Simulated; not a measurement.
# F12Rb4K2Cr2, revPBE: a self-consistent calculation at fixed positions

Program: an electronic-structure code (development build), plane waves with its own PAW datasets. The cell is disordered. It was generated, and needn't be a real material.

## Input

Lengths are in Å, energies in eV and positions fractional. Keys for the starting density, mixing and convergence are left out.

```yaml
crystal:
  lattice:
    - [7.019512, 0.728461, 0.470142]
    - [-0.668462, 7.061707, 0.046849]
    - [0.762467, 1.018116, 7.84784]
  atoms:
    - { symbol: F, position: [0.248971, 0.42779, 0.549569] }
    - { symbol: F, position: [0.118606, 0.190455, 0.113592] }
    - { symbol: F, position: [0.504294, 0.808278, 0.950122] }
    - { symbol: F, position: [0.490884, 0.913661, 0.617756] }
    - { symbol: F, position: [0.706487, 0.360569, 0.39215] }
    - { symbol: F, position: [0.817451, 0.079907, 0.297679] }
    - { symbol: F, position: [0.440811, 0.549535, 0.430051] }
    - { symbol: F, position: [0.612694, 0.136794, 0.463338] }
    - { symbol: F, position: [0.479068, 0.962219, 0.403734] }
    - { symbol: F, position: [0.789346, 0.929177, 0.504605] }
    - { symbol: F, position: [0.039609, 0.516843, 0.03314] }
    - { symbol: F, position: [0.743569, 0.831301, 0.851519] }
    - { symbol: Rb, position: [0.575359, 0.540529, 0.731494] }
    - { symbol: Rb, position: [0.096813, 0.750261, 0.673964] }
    - { symbol: Rb, position: [0.991628, 0.230941, 0.807464] }
    - { symbol: Rb, position: [0.727, 0.736502, 0.198373] }
    - { symbol: K, position: [0.428337, 0.293579, 0.221184] }
    - { symbol: K, position: [0.223039, 0.841846, 0.20591] }
    - { symbol: Cr, position: [0.003262, 0.463006, 0.407944], spin: -3.0 }
    - { symbol: Cr, position: [0.429809, 0.108318, 0.879688], spin: 3.0 }
kpoints:
  mp_grid: { grid: [3, 3, 3], shift: [0.5, 0.0, 0.0] }
magnetization:
  spin_polarized: true
scf:
  occupations: { method: fermi_dirac, width: 0.0114 }
hamiltonian:
  pseudopotentials: { kind: paw }
  xc: revpbe
basis:
  ecutwfc: 420
```

## Result

- Free energy: -32635.9115 eV per cell, -1631.7956 eV per atom (its zero depends on the PAW datasets)
- Energy extrapolated to zero smearing: -32635.9061 eV per cell
- Valence electrons: 166
- k-points at the start of the run: 14
- Spin: collinear
- Total spin moment of the cell: about -2.4 μB

Electrons near each atom are the smooth valence density's integral over a sphere (radii in Å: F 0.96, Rb 1.40, K 1.40, Cr 1.40). The spheres may overlap, only waves up to 11 Å⁻¹ are summed, and the values aren't ionic charges. The spin moments are the program's own, from other spheres that don't overlap.

| Atom | Electrons | Spin moment, μB |
|---|---|---|
| F 1 | 6.67 | 0.20 |
| F 2 | 6.63 | -0.05 |
| F 3 | 6.69 | -0.13 |
| F 4 | 6.59 | -0.42 |
| F 5 | 6.64 | -0.08 |
| F 6 | 6.55 | -0.52 |
| F 7 | 6.66 | 0.29 |
| F 8 | 6.59 | -0.57 |
| F 9 | 6.63 | -0.44 |
| F 10 | 6.56 | -0.43 |
| F 11 | 6.64 | -0.01 |
| F 12 | 6.67 | -0.20 |
| Rb 13 | 7.48 | 0.01 |
| Rb 14 | 7.48 | -0.01 |
| Rb 15 | 7.48 | 0.00 |
| Rb 16 | 7.51 | -0.01 |
| K 17 | 7.87 | 0.01 |
| K 18 | 7.86 | -0.01 |
| Cr 19 | 12.75 | -3.65 |
| Cr 20 | 12.74 | 3.70 |

Long-wave Fourier components of the smooth valence density, as its integral over the cell times exp(-iG·r), in electrons:

| h k l | d, Å | Re | Im |
|---|---|---|---|
| 0 0 1 | 7.767 | -18.6 | -9.96 |
| 0 1 0 | 7.037 | 6.03 | -2.07 |
| 1 0 0 | 6.964 | -16.2 | 4.12 |
| 1 0 1 | 5.702 | 7.13 | -19.0 |
| 0 1 1 | 5.574 | 1.25 | 9.17 |
| 1 -1 0 | 4.982 | -15.2 | 14.8 |
| 1 1 0 | 4.919 | -29.4 | 4.93 |
| 0 1 -1 | 4.918 | 20.7 | -3.15 |
| 1 0 -1 | 4.787 | 2.42 | -3.05 |
| 1 1 1 | 4.619 | -10.4 | -25.7 |
| 1 -1 1 | 4.263 | 12.2 | -5.45 |
| 1 -1 -1 | 4.126 | 15.9 | -14.1 |
| 0 0 2 | 3.884 | 6.20 | 22.8 |
| 1 1 -1 | 3.809 | -15.6 | -10.3 |

This state isn't known to be the ground state.
